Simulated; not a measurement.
# O4N4Nb4, PBE: a self-consistent calculation at fixed positions

Program: an electronic-structure code (development build), plane waves with its own PAW datasets. The cell is strained, with displaced atoms. It was generated, and needn't be a real material.

## Input

Lengths are in Å, energies in eV and positions fractional. Keys for the starting density, mixing and convergence are left out.

```yaml
crystal:
  lattice:
    - [4.901208, 0.024664, -0.034247]
    - [0.024977, 4.983305, 0.099643]
    - [-0.944729, 0.0966, 5.019906]
  atoms:
    - { symbol: O, position: [0.055952, 0.325966, 0.33421] }
    - { symbol: O, position: [0.939135, 0.818621, 0.157774] }
    - { symbol: O, position: [0.937612, 0.649525, 0.636295] }
    - { symbol: O, position: [0.056626, 0.174735, 0.846903] }
    - { symbol: "N", position: [0.445696, 0.76007, 0.477318] }
    - { symbol: "N", position: [0.559208, 0.241911, 0.049111] }
    - { symbol: "N", position: [0.595055, 0.239157, 0.519665] }
    - { symbol: "N", position: [0.435208, 0.761286, 0.001131] }
    - { symbol: Nb, position: [0.292472, 0.05154, 0.218875] }
    - { symbol: Nb, position: [0.690303, 0.556268, 0.267929] }
    - { symbol: Nb, position: [0.72533, 0.951196, 0.774419] }
    - { symbol: Nb, position: [0.268405, 0.469475, 0.718168] }
kpoints:
  mp_grid: { grid: [4, 4, 4], shift: [0.5, 0.5, 0.0] }
magnetization:
  spin_polarized: false
scf:
  occupations: { method: fermi_dirac }
  lower_state_search: "off"
hamiltonian:
  pseudopotentials: { kind: paw }
  xc: pbe
basis:
  ecutwfc: 420
```

## Result

- Free energy: -22023.5713 eV per cell, -1835.2976 eV per atom (its zero depends on the PAW datasets)
- Energy extrapolated to zero smearing: -22023.5710 eV per cell
- Valence electrons: 96
- k-points at the start of the run: 32
- Spin: not polarised

Electrons near each atom are the smooth valence density's integral over a sphere (radii in Å: O 0.95, N 1.02, Nb 1.40). The spheres may overlap, only waves up to 11 Å⁻¹ are summed, and the values aren't ionic charges.

| Atom | Electrons |
|---|---|
| O 1 | 5.79 |
| O 2 | 5.83 |
| O 3 | 5.91 |
| O 4 | 5.85 |
| N 5 | 5.18 |
| N 6 | 5.12 |
| N 7 | 5.08 |
| N 8 | 5.17 |
| Nb 9 | 12.28 |
| Nb 10 | 12.36 |
| Nb 11 | 12.00 |
| Nb 12 | 11.97 |

Long-wave Fourier components of the smooth valence density, as its integral over the cell times exp(-iG·r), in electrons:

| h k l | d, Å | Re | Im |
|---|---|---|---|
| 0 0 1 | 5.010 | 0.02 | -2.32 |
| 0 1 0 | 4.980 | 0.01 | 0.98 |
| 1 0 0 | 4.810 | -4.51 | 0.83 |
| 1 0 -1 | 3.860 | -0.29 | -4.68 |
| 0 1 1 | 3.605 | 10.3 | -0.69 |
| 1 1 0 | 3.490 | -9.51 | -0.66 |
| 0 1 -1 | 3.463 | 10.3 | -0.09 |
| 1 -1 0 | 3.430 | 6.97 | 1.98 |
| 1 0 1 | 3.178 | -0.60 | 2.19 |
| 1 -1 -1 | 3.076 | 27.5 | 1.10 |
| 1 1 -1 | 3.026 | 24.5 | -0.67 |
| 1 1 1 | 2.725 | -16.1 | -0.49 |
| 1 -1 1 | 2.635 | -14.9 | -2.23 |
| 0 0 2 | 2.505 | -14.7 | -3.37 |

This state isn't known to be the ground state.
